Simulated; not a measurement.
# Al2Th, r2SCAN: a self-consistent calculation at fixed positions

Program: an electronic-structure code (development build), plane waves with its own PAW datasets. The cell matches entry 2310353 of the Crystallography Open Database, at 1.042 times its volume per atom.

## Input

Lengths are in Å, energies in eV and positions fractional. Keys for the starting density, mixing and convergence are left out.

```yaml
crystal:
  lattice:
    - [4.44882459, 0.0, 0.0]
    - [-2.2244123, 3.85279565, 0.0]
    - [0.0, 0.0, 4.21969188]
  atoms:
    - { symbol: Al, position: [0.3333, 0.6667, 0.5] }
    - { symbol: Al, position: [0.6666, 0.3333, 0.5] }
    - { symbol: Th, position: [0.0, 0.0, 0.0] }
kpoints:
  mp_grid: { grid: [5, 5, 4], shift: [0.0, 0.0, 0.5] }
magnetization:
  spin_polarized: false
scf:
  occupations: { method: methfessel_paxton, width: 0.0333 }
  lower_state_search: "off"
hamiltonian:
  pseudopotentials: { kind: paw }
  xc: r2scan
basis:
  ecutwfc: 500
```

## Result

- Free energy: -14326.8724 eV per cell, -4775.6241 eV per atom (its zero depends on the PAW datasets)
- Energy extrapolated to zero smearing: -14326.8724 eV per cell
- Valence electrons: 18
- k-points at the start of the run: 18
- Spin: not polarised

Electrons near each atom are the smooth valence density's integral over a sphere (radii in Å: Al 1.40, Th 1.40). The spheres may overlap, only waves up to 11 Å⁻¹ are summed, and the values aren't ionic charges.

| Atom | Electrons |
|---|---|
| Al 1 | 2.20 |
| Al 2 | 2.20 |
| Th 3 | 8.42 |

Long-wave Fourier components of the smooth valence density, as its integral over the cell times exp(-iG·r), in electrons:

| h k l | d, Å | Re | Im |
|---|---|---|---|
| 0 0 1 | 4.220 | 3.77 | 0.00 |
| 0 1 0 | 3.853 | 4.54 | 0.00 |
| 1 0 0 | 3.853 | 4.54 | 0.00 |
| 1 -1 0 | 3.853 | 4.54 | 0.00 |
| 0 1 1 | 2.845 | 3.64 | 0.00 |
| 0 1 -1 | 2.845 | 3.64 | 0.00 |
| 1 0 1 | 2.845 | 3.64 | 0.00 |
| 1 0 -1 | 2.845 | 3.64 | 0.00 |
| 1 -1 1 | 2.845 | 3.64 | 0.00 |
| 1 -1 -1 | 2.845 | 3.64 | 0.00 |
| 1 1 0 | 2.224 | 1.50 | 0.00 |
| 1 -2 0 | 2.224 | 1.50 | 0.00 |
| 2 -1 0 | 2.224 | 1.50 | 0.00 |
| 0 0 2 | 2.110 | 1.14 | 0.00 |

This state isn't known to be the ground state.
